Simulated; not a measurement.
# Hg2Pr2Cs2Se6, r2SCAN: a self-consistent calculation at fixed positions

Program: an electronic-structure code (development build), plane waves with its own PAW datasets. The cell is a known structure type with other elements put in, then strained and with its atoms displaced. It was generated, and needn't be a real material.

## Input

Lengths are in Å, energies in eV and positions fractional. Keys for the starting density, mixing and convergence are left out.

```yaml
crystal:
  lattice:
    - [4.381494, -0.060927, 0.068125]
    - [2.301997, -7.511725, 0.113439]
    - [-0.176581, 0.112678, -11.045998]
  atoms:
    - { symbol: Hg, position: [0.450949, 0.083991, 0.758075] }
    - { symbol: Hg, position: [0.53928, 0.914111, 0.254402] }
    - { symbol: Pr, position: [0.979782, 0.00999, 0.99077] }
    - { symbol: Pr, position: [0.992268, 0.003567, 0.503418] }
    - { symbol: Cs, position: [0.784945, 0.495926, 0.752135] }
    - { symbol: Cs, position: [0.252144, 0.485239, 0.245416] }
    - { symbol: Se, position: [0.365291, 0.259049, 0.941268] }
    - { symbol: Se, position: [0.629192, 0.749958, 0.443117] }
    - { symbol: Se, position: [0.614752, 0.754399, 0.062943] }
    - { symbol: Se, position: [0.350106, 0.254053, 0.564049] }
    - { symbol: Se, position: [0.059401, 0.880898, 0.7499] }
    - { symbol: Se, position: [0.91552, 0.127682, 0.244943] }
kpoints:
  mp_grid: { grid: [4, 3, 2], shift: [0.5, 0.5, 0.0] }
magnetization:
  spin_polarized: false
scf:
  occupations: { method: fermi_dirac }
  lower_state_search: standard
hamiltonian:
  pseudopotentials: { kind: paw }
  xc: r2scan
basis:
  ecutwfc: 500
```

## Result

- Free energy: -85807.0881 eV per cell, -7150.5907 eV per atom (its zero depends on the PAW datasets)
- Energy extrapolated to zero smearing: -85806.7659 eV per cell
- Valence electrons: 180
- k-points at the start of the run: 12
- Spin: not polarised

Electrons near each atom are the smooth valence density's integral over a sphere (radii in Å: Hg 1.40, Pr 1.40, Cs 1.40, Se 1.40). The spheres may overlap, only waves up to 11 Å⁻¹ are summed, and the values aren't ionic charges.

| Atom | Electrons |
|---|---|
| Hg 1 | 18.85 |
| Hg 2 | 18.82 |
| Pr 3 | 10.40 |
| Pr 4 | 10.36 |
| Cs 5 | 6.71 |
| Cs 6 | 6.71 |
| Se 7 | 15.24 |
| Se 8 | 15.17 |
| Se 9 | 15.18 |
| Se 10 | 15.16 |
| Se 11 | 15.19 |
| Se 12 | 15.14 |

Long-wave Fourier components of the smooth valence density, as the integral over the cell of the density times exp(-iG·r), in electrons:

| h k l | d, Å | Re | Im |
|---|---|---|---|
| 0 0 1 | 11.040 | 1.23 | 1.18 |
| 0 1 0 | 7.478 | 59.4 | -2.15 |
| 0 1 -1 | 6.250 | -18.6 | -2.64 |
| 0 1 1 | 6.134 | 19.1 | -0.99 |
| 0 0 2 | 5.520 | -14.4 | 0.80 |
| 0 1 -2 | 4.484 | -19.3 | -1.19 |
| 0 1 2 | 4.399 | -19.6 | 2.38 |
| 1 1 0 | 4.234 | -28.5 | -0.43 |
| 1 0 0 | 4.170 | -24.4 | 0.00 |
| 1 1 -1 | 4.002 | 21.1 | 2.63 |
| 1 0 -1 | 3.933 | -25.7 | -3.46 |
| 1 1 1 | 3.907 | -18.0 | 0.11 |
| 1 0 1 | 3.871 | 22.3 | 3.62 |
| 0 2 0 | 3.739 | -12.0 | 2.60 |

This state isn't known to be the ground state. Spin polarisation was switched off, and a magnetic state may lie much lower.
